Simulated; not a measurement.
# Pt8Sn8Hf8Ni, r2SCAN: a self-consistent calculation at fixed positions

Program: an electronic-structure code (development build), plane waves with its own PAW datasets. The cell is a crystal's, with a point defect. It was generated, and needn't be a real material.

## Input

Lengths are in Å, energies in eV and positions fractional. Keys for the starting density, mixing and convergence are left out.

```yaml
crystal:
  lattice:
    - [0.017492, 6.249715, 6.319006]
    - [6.500895, -0.101388, 6.437886]
    - [6.527678, 6.395379, -0.128172]
  atoms:
    - { symbol: Pt, position: [0.246549, 0.254666, 0.239772] }
    - { symbol: Pt, position: [0.238004, 0.239779, 0.787026] }
    - { symbol: Pt, position: [0.24418, 0.782186, 0.206488] }
    - { symbol: Pt, position: [0.271387, 0.728031, 0.732044] }
    - { symbol: Pt, position: [0.759936, 0.230881, 0.250043] }
    - { symbol: Pt, position: [0.744449, 0.256722, 0.759476] }
    - { symbol: Pt, position: [0.744918, 0.729026, 0.264023] }
    - { symbol: Pt, position: [0.756758, 0.748028, 0.717733] }
    - { symbol: Sn, position: [0.026982, 0.970727, 0.99768] }
    - { symbol: Sn, position: [0.99893, 0.977629, 0.494614] }
    - { symbol: Sn, position: [0.002633, 0.520318, 0.984389] }
    - { symbol: Sn, position: [0.018292, 0.514717, 0.485555] }
    - { symbol: Sn, position: [0.516287, 0.991502, 0.99222] }
    - { symbol: Sn, position: [0.503916, 0.009918, 0.492335] }
    - { symbol: Sn, position: [0.502764, 0.513775, 0.975767] }
    - { symbol: Sn, position: [0.498428, 0.502927, 0.490392] }
    - { symbol: Hf, position: [0.096475, 0.118929, 0.118983] }
    - { symbol: Hf, position: [0.135885, 0.118633, 0.625835] }
    - { symbol: Hf, position: [0.083971, 0.647852, 0.12994] }
    - { symbol: Hf, position: [0.123352, 0.642026, 0.638205] }
    - { symbol: Hf, position: [0.632406, 0.120798, 0.1518] }
    - { symbol: Hf, position: [0.6294, 0.151901, 0.594215] }
    - { symbol: Hf, position: [0.633271, 0.650342, 0.085921] }
    - { symbol: Hf, position: [0.634309, 0.609287, 0.615935] }
    - { symbol: Ni, position: [0.932777, 0.323887, 0.453915] }
kpoints:
  mp_grid: { grid: [3, 3, 3], shift: [0.5, 0.5, 0.5] }
magnetization:
  spin_polarized: false
scf:
  occupations: { method: cold, width: 0.2755 }
  lower_state_search: "off"
hamiltonian:
  pseudopotentials: { kind: paw }
  xc: r2scan
basis:
  ecutwfc: 500
```

## Result

- Free energy: -280314.4420 eV per cell, -11212.5777 eV per atom (its zero depends on the PAW datasets)
- Energy extrapolated to zero smearing: -280314.4330 eV per cell
- Valence electrons: 482
- k-points at the start of the run: 14
- Spin: not polarised

Electrons near each atom are the smooth valence density's integral over a sphere (radii in Å: Pt 1.40, Sn 1.40, Hf 1.40, Ni 1.38). The spheres may overlap, only waves up to 11 Å⁻¹ are summed, and the values aren't ionic charges.

| Atom | Electrons |
|---|---|
| Pt 1 | 16.95 |
| Pt 2 | 17.01 |
| Pt 3 | 17.08 |
| Pt 4 | 17.15 |
| Pt 5 | 17.26 |
| Pt 6 | 17.07 |
| Pt 7 | 17.16 |
| Pt 8 | 17.05 |
| Sn 9 | 12.73 |
| Sn 10 | 12.54 |
| Sn 11 | 12.56 |
| Sn 12 | 12.52 |
| Sn 13 | 12.38 |
| Sn 14 | 12.56 |
| Sn 15 | 12.37 |
| Sn 16 | 12.50 |
| Hf 17 | 24.41 |
| Hf 18 | 24.05 |
| Hf 19 | 24.35 |
| Hf 20 | 24.38 |
| Hf 21 | 24.14 |
| Hf 22 | 24.13 |
| Hf 23 | 24.12 |
| Hf 24 | 24.28 |
| Ni 25 | 17.99 |

Long-wave Fourier components of the smooth valence density, as its integral over the cell times exp(-iG·r), in electrons:

| h k l | d, Å | Re | Im |
|---|---|---|---|
| 0 0 1 | 7.552 | -14.6 | -5.04 |
| 0 1 0 | 7.511 | -2.83 | -3.81 |
| 1 1 1 | 7.352 | -0.16 | 11.4 |
| 1 0 0 | 7.325 | 24.7 | 15.4 |
| 0 1 1 | 6.505 | 1.83 | 6.40 |
| 1 1 0 | 6.439 | 4.70 | -15.9 |
| 1 0 1 | 6.370 | 5.98 | -24.7 |
| 0 1 -1 | 4.618 | 16.2 | 34.8 |
| 1 0 -1 | 4.579 | -15.5 | -3.49 |
| 1 2 1 | 4.574 | 16.8 | -31.2 |
| 1 1 2 | 4.567 | 6.83 | -36.3 |
| 1 -1 0 | 4.536 | -10.3 | -5.89 |
| 2 1 1 | 4.444 | -8.35 | 9.47 |
| 0 1 2 | 3.935 | 19.2 | -13.0 |

This state isn't known to be the ground state.
